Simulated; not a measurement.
# I2Tl2Sm2, PBE: a self-consistent calculation at fixed positions

Program: an electronic-structure code (development build), plane waves with its own PAW datasets. The cell is a known structure type with other elements put in, then strained and with its atoms displaced. It was generated, and needn't be a real material.

## Input

Lengths are in Å, energies in eV and positions fractional. Keys for the starting density, mixing and convergence are left out.

```yaml
crystal:
  lattice:
    - [4.752042, -0.009271, -0.0408]
    - [-2.38405, 4.138386, 0.020681]
    - [-0.092572, -2.755051, 11.265247]
  atoms:
    - { symbol: I, position: [0.106821, 0.210609, 0.338832] }
    - { symbol: I, position: [0.886479, 0.752084, 0.652629] }
    - { symbol: Tl, position: [0.343548, 0.609653, 0.905488] }
    - { symbol: Tl, position: [0.697436, 0.410669, 0.095871] }
    - { symbol: Sm, position: [0.401443, 0.775215, 0.156371] }
    - { symbol: Sm, position: [0.61626, 0.228273, 0.846338] }
kpoints:
  mp_grid: { grid: [5, 5, 2], shift: [0.0, 0.5, 0.0] }
magnetization:
  spin_polarized: false
scf:
  occupations: { method: fermi_dirac }
  lower_state_search: "off"
hamiltonian:
  pseudopotentials: { kind: paw }
  xc: pbe
basis:
  ecutwfc: 420
```

## Result

- Free energy: -54395.3208 eV per cell, -9065.8868 eV per atom (its zero depends on the PAW datasets)
- Energy extrapolated to zero smearing: -54394.5576 eV per cell
- Valence electrons: 92
- k-points at the start of the run: 26
- Spin: not polarised

Electrons near each atom are the smooth valence density's integral over a sphere (radii in Å: I 1.40, Tl 1.40, Sm 1.40). The spheres may overlap, only waves up to 11 Å⁻¹ are summed, and the values aren't ionic charges.

| Atom | Electrons |
|---|---|
| I 1 | 15.05 |
| I 2 | 15.04 |
| Tl 3 | 11.59 |
| Tl 4 | 11.59 |
| Sm 5 | 13.86 |
| Sm 6 | 13.86 |

Long-wave Fourier components of the smooth valence density, as its integral over the cell times exp(-iG·r), in electrons:

| h k l | d, Å | Re | Im |
|---|---|---|---|
| 0 0 1 | 11.264 | 19.4 | -0.70 |
| 0 0 2 | 5.632 | -12.7 | -0.54 |
| 1 -1 0 | 4.104 | -0.71 | -0.86 |
| 0 1 -1 | 4.103 | -3.41 | 2.13 |
| 1 0 0 | 4.075 | -5.72 | 2.39 |
| 0 1 0 | 4.015 | -8.05 | 1.28 |
| 1 0 -1 | 4.010 | -11.1 | 1.83 |
| 1 -1 1 | 3.995 | -4.97 | 0.41 |
| 0 0 3 | 3.755 | -0.54 | 2.47 |
| 1 -1 -1 | 3.730 | -36.1 | 3.13 |
| 0 1 -2 | 3.713 | -38.8 | -1.82 |
| 1 0 1 | 3.676 | -39.8 | -0.13 |
| 1 0 -2 | 3.537 | -19.2 | 1.94 |
| 0 1 1 | 3.527 | -18.6 | -2.22 |

This state isn't known to be the ground state.
